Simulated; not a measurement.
# Ru3TmB2, PBE0: a self-consistent calculation at fixed positions

Program: an electronic-structure code (development build), plane waves with its own PAW datasets. The cell is a crystal's, with a point defect. It was generated, and needn't be a real material.

## Input

Lengths are in Å, energies in eV and positions fractional. Keys for the starting density, mixing and convergence are left out.

```yaml
crystal:
  lattice:
    - [2.73823, 4.677436, 0.027311]
    - [-2.661613, 4.633202, 0.03593]
    - [-0.004754, 0.020138, 2.917895]
  atoms:
    - { symbol: Ru, position: [0.483503, 0.507313, 0.533534], spin: 2.0 }
    - { symbol: Ru, position: [0.50381, 0.98885, 0.490265], spin: -2.0 }
    - { symbol: Tm, position: [0.986306, 0.497806, 0.490629], spin: 2.0 }
    - { symbol: Ru, position: [0.992963, 0.04139, 0.019674], spin: -2.0 }
    - { symbol: B, position: [0.334795, 0.321628, 0.019265] }
    - { symbol: B, position: [0.662915, 0.666233, 0.009072] }
kpoints:
  mp_grid: { grid: [2, 2, 4], shift: [0, 0, 0] }
magnetization:
  spin_polarized: true
scf:
  occupations: { method: cold, width: 0.03 }
hamiltonian:
  pseudopotentials: { kind: paw }
  xc: pbe0
basis:
  ecutwfc: 420
```

## Result

- Free energy: -30856.1145 eV per cell, -5142.6858 eV per atom (its zero depends on the PAW datasets)
- Energy extrapolated to zero smearing: -30856.1145 eV per cell
- Valence electrons: 77
- k-points at the start of the run: 12
- Spin: collinear
- Total spin moment of the cell: about 2.1 μB

Electrons near each atom are the smooth valence density's integral over a sphere (radii in Å: Ru 1.40, Tm 1.40, B 1.15). The spheres may overlap, only waves up to 11 Å⁻¹ are summed, and the values aren't ionic charges. The spin moments are the program's own, from other spheres that don't overlap.

| Atom | Electrons | Spin moment, μB |
|---|---|---|
| Ru 1 | 15.64 | 0.52 |
| Ru 2 | 15.76 | 0.07 |
| Tm 3 | 21.84 | 2.02 |
| Ru 4 | 14.86 | -0.97 |
| B 5 | 3.40 | 0.03 |
| B 6 | 3.55 | 0.05 |

Long-wave Fourier components of the smooth valence density, as its integral over the cell times exp(-iG·r), in electrons:

| h k l | d, Å | Re | Im |
|---|---|---|---|
| 1 0 0 | 4.704 | 4.11 | 1.20 |
| 1 1 0 | 4.654 | -8.85 | -4.64 |
| 0 1 0 | 4.638 | -8.83 | -2.15 |
| 0 0 1 | 2.918 | -22.0 | -0.92 |
| 2 1 0 | 2.710 | -3.26 | -5.32 |
| 1 -1 0 | 2.700 | -3.97 | 3.62 |
| 1 2 0 | 2.671 | 7.32 | -3.20 |
| 1 1 1 | 2.488 | 20.0 | 1.67 |
| 1 0 1 | 2.484 | 8.96 | -3.06 |
| 0 1 1 | 2.481 | 19.7 | -4.95 |
| 1 0 -1 | 2.475 | 8.43 | 2.61 |
| 0 1 -1 | 2.459 | 20.3 | -0.54 |
| 1 1 -1 | 2.457 | 20.5 | -2.52 |
| 2 0 0 | 2.352 | 33.8 | 4.02 |

This state isn't known to be the ground state. A hybrid can settle in a wrong state on a partly filled d or f shell, so these values are doubtful.
